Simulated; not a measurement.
# Cr8O16H8, r2SCAN: a self-consistent calculation at fixed positions

Program: an electronic-structure code (development build), plane waves with its own PAW datasets. The cell is a crystal's, with a point defect. It was generated, and needn't be a real material. It carries a charge of +1 e.

## Input

Lengths are in Å, energies in eV and positions fractional. Keys for the starting density, mixing and convergence are left out.

```yaml
crystal:
  lattice:
    - [9.899276, -0.021806, 0.006581]
    - [-0.007611, 4.334285, 2.938332]
    - [0.011665, -4.356482, 2.970186]
  atoms:
    - { symbol: Cr, position: [0.997418, 0.624616, 0.364322] }
    - { symbol: Cr, position: [0.998613, 0.132197, 0.868506] }
    - { symbol: Cr, position: [0.499899, 0.630788, 0.370482] }
    - { symbol: Cr, position: [0.499222, 0.13143, 0.866023] }
    - { symbol: Cr, position: [0.252578, 0.120095, 0.381545] }
    - { symbol: Cr, position: [0.250448, 0.614864, 0.877779] }
    - { symbol: Cr, position: [0.751306, 0.118678, 0.377873] }
    - { symbol: O, position: [0.748863, 0.62082, 0.883161] }
    - { symbol: O, position: [0.190563, 0.74487, 0.25854] }
    - { symbol: O, position: [0.190817, 0.235932, 0.757871] }
    - { symbol: O, position: [0.689995, 0.743199, 0.258011] }
    - { symbol: O, position: [0.688361, 0.241655, 0.761329] }
    - { symbol: O, position: [0.440007, 0.007919, 0.489895] }
    - { symbol: O, position: [0.439821, 0.508138, 0.993147] }
    - { symbol: Cr, position: [0.941323, 0.012537, 0.489564] }
    - { symbol: O, position: [0.941657, 0.50859, 0.988833] }
    - { symbol: O, position: [0.335698, 0.505711, 0.493786] }
    - { symbol: O, position: [0.335755, 0.007087, 0.992875] }
    - { symbol: O, position: [0.836838, 0.506044, 0.491431] }
    - { symbol: O, position: [0.834717, 0.00578, 0.991614] }
    - { symbol: O, position: [0.085308, 0.242568, 0.257496] }
    - { symbol: O, position: [0.08586, 0.744956, 0.757903] }
    - { symbol: O, position: [0.584776, 0.245444, 0.261145] }
    - { symbol: O, position: [0.587663, 0.743658, 0.758578] }
    - { symbol: H, position: [0.264282, 0.604966, 0.389751] }
    - { symbol: H, position: [0.265273, 0.104059, 0.894172] }
    - { symbol: H, position: [0.761636, 0.607571, 0.40199] }
    - { symbol: H, position: [0.763914, 0.104882, 0.8901] }
    - { symbol: H, position: [0.01588, 0.146876, 0.356128] }
    - { symbol: H, position: [0.012446, 0.644776, 0.85405] }
    - { symbol: H, position: [0.515269, 0.144656, 0.357145] }
    - { symbol: H, position: [0.511958, 0.643216, 0.857631] }
kpoints:
  mp_grid: { grid: [2, 4, 4], shift: [0.5, 0.0, 0.0] }
magnetization:
  spin_polarized: false
scf:
  occupations: { method: fermi_dirac }
  lower_state_search: "off"
hamiltonian:
  pseudopotentials: { kind: paw }
  xc: r2scan
total_charge: 1
basis:
  ecutwfc: 500
```

## Result

- Free energy: -36279.7601 eV per cell, -1133.7425 eV per atom (its zero depends on the PAW datasets)
- Energy extrapolated to zero smearing: -36279.2357 eV per cell
- Valence electrons: 215
- k-points at the start of the run: 16
- Spin: not polarised

Electrons near each atom are the smooth valence density's integral over a sphere (radii in Å: Cr 1.40, O 0.95, H 0.66). The spheres may overlap, only waves up to 11 Å⁻¹ are summed, and the values aren't ionic charges.

| Atom | Electrons |
|---|---|
| Cr 1 | 14.35 |
| Cr 2 | 14.39 |
| Cr 3 | 13.86 |
| Cr 4 | 13.86 |
| Cr 5 | 13.93 |
| Cr 6 | 13.85 |
| Cr 7 | 14.09 |
| O 8 | 5.19 |
| O 9 | 5.75 |
| O 10 | 5.75 |
| O 11 | 5.58 |
| O 12 | 5.58 |
| O 13 | 5.75 |
| O 14 | 5.75 |
| Cr 15 | 14.98 |
| O 16 | 5.67 |
| O 17 | 5.82 |
| O 18 | 5.83 |
| O 19 | 5.75 |
| O 20 | 5.74 |
| O 21 | 5.79 |
| O 22 | 5.82 |
| O 23 | 5.82 |
| O 24 | 5.66 |
| H 25 | 0.80 |
| H 26 | 0.85 |
| H 27 | 0.81 |
| H 28 | 0.82 |
| H 29 | 1.03 |
| H 30 | 0.82 |
| H 31 | 0.86 |
| H 32 | 0.79 |

Long-wave Fourier components of the smooth valence density, as the integral over the cell of the density times exp(-iG·r), in electrons:

| h k l | d, Å | Re | Im |
|---|---|---|---|
| 1 0 0 | 9.899 | 6.81 | -4.56 |
| 2 0 0 | 4.950 | 11.4 | 5.58 |
| 0 0 1 | 4.903 | -11.2 | -4.69 |
| 0 1 0 | 4.869 | 10.9 | -5.52 |
| 1 0 1 | 4.400 | -0.70 | -7.00 |
| 1 0 -1 | 4.387 | -10.1 | -5.75 |
| 1 -1 0 | 4.372 | 1.73 | 7.38 |
| 1 1 0 | 4.367 | 9.40 | 5.93 |
| 0 1 -1 | 4.345 | -11.0 | -4.93 |
| 1 -1 1 | 3.985 | -11.0 | -1.94 |
| 1 1 -1 | 3.972 | 0.29 | -0.64 |
| 2 0 1 | 3.490 | 0.45 | -0.85 |
| 2 0 -1 | 3.477 | -1.15 | -7.48 |
| 2 -1 0 | 3.474 | -1.16 | 0.80 |

This state isn't known to be the ground state. Spin polarisation was switched off, and a magnetic state may lie much lower.
